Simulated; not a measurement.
# NO2H3, r2SCAN: a self-consistent calculation at fixed positions

Program: an electronic-structure code (development build), plane waves with its own PAW datasets. The system is an isolated atom, molecule or cluster in a periodic box.

## Input

Lengths are in Å, energies in eV and positions fractional. Keys for the starting density, mixing and convergence are left out.

```yaml
crystal:
  lattice:
    - [13.074867, 0.0, 0.0]
    - [0.0, 14.140154, 0.0]
    - [0.0, 0.0, 13.204245]
  atoms:
    - { symbol: "N", position: [0.531965338, 0.571884428, 0.477749701] }
    - { symbol: O, position: [0.502533103, 0.529383789, 0.567779301] }
    - { symbol: O, position: [0.436497589, 0.452743518, 0.535746788] }
    - { symbol: H, position: [0.463395932, 0.596387161, 0.443983993] }
    - { symbol: H, position: [0.563502411, 0.513485286, 0.432220699] }
    - { symbol: H, position: [0.47929396, 0.403612839, 0.506828042] }
kpoints:
  mp_grid: { grid: [1, 1, 1], shift: [0.0, 0.0, 0.0] }
magnetization:
  spin_polarized: false
scf:
  occupations: { method: fixed }
  lower_state_search: "off"
hamiltonian:
  pseudopotentials: { kind: paw }
  xc: r2scan
basis:
  ecutwfc: 500
```

## Result

- Free energy: -1564.6148 eV per cell, -260.7691 eV per atom (its zero depends on the PAW datasets)
- Valence electrons: 20
- k-points at the start of the run: 1
- Spin: not polarised

Electrons near each atom are the smooth valence density's integral over a sphere (radii in Å: N 1.02, O 0.95, H 0.66). The spheres may overlap, only waves up to 11 Å⁻¹ are summed, and the values aren't ionic charges.

| Atom | Electrons |
|---|---|
| N 1 | 5.42 |
| O 2 | 5.84 |
| O 3 | 5.87 |
| H 4 | 0.90 |
| H 5 | 0.84 |
| H 6 | 1.05 |

Long-wave Fourier components of the smooth valence density, as its integral over the cell times exp(-iG·r), in electrons:

| h k l | d, Å | Re | Im |
|---|---|---|---|
| 0 1 0 | 14.140 | -18.5 | 1.67 |
| 0 0 1 | 13.204 | -18.7 | 2.57 |
| 1 0 0 | 13.075 | -18.9 | -1.23 |
| 0 1 1 | 9.651 | 17.7 | -4.07 |
| 0 1 -1 | 9.651 | 16.8 | 1.01 |
| 1 1 0 | 9.600 | 16.2 | -0.52 |
| 1 -1 0 | 9.600 | 18.6 | 2.88 |
| 1 0 1 | 9.291 | 18.3 | -1.28 |
| 1 0 -1 | 9.291 | 17.0 | 3.64 |
| 1 1 1 | 7.765 | -16.2 | 2.74 |
| 1 1 -1 | 7.765 | -14.1 | -1.89 |
| 1 -1 1 | 7.765 | -17.6 | -0.15 |
| 1 -1 -1 | 7.765 | -17.2 | -5.25 |
| 0 2 0 | 7.070 | 14.4 | -2.76 |

This state isn't known to be the ground state.
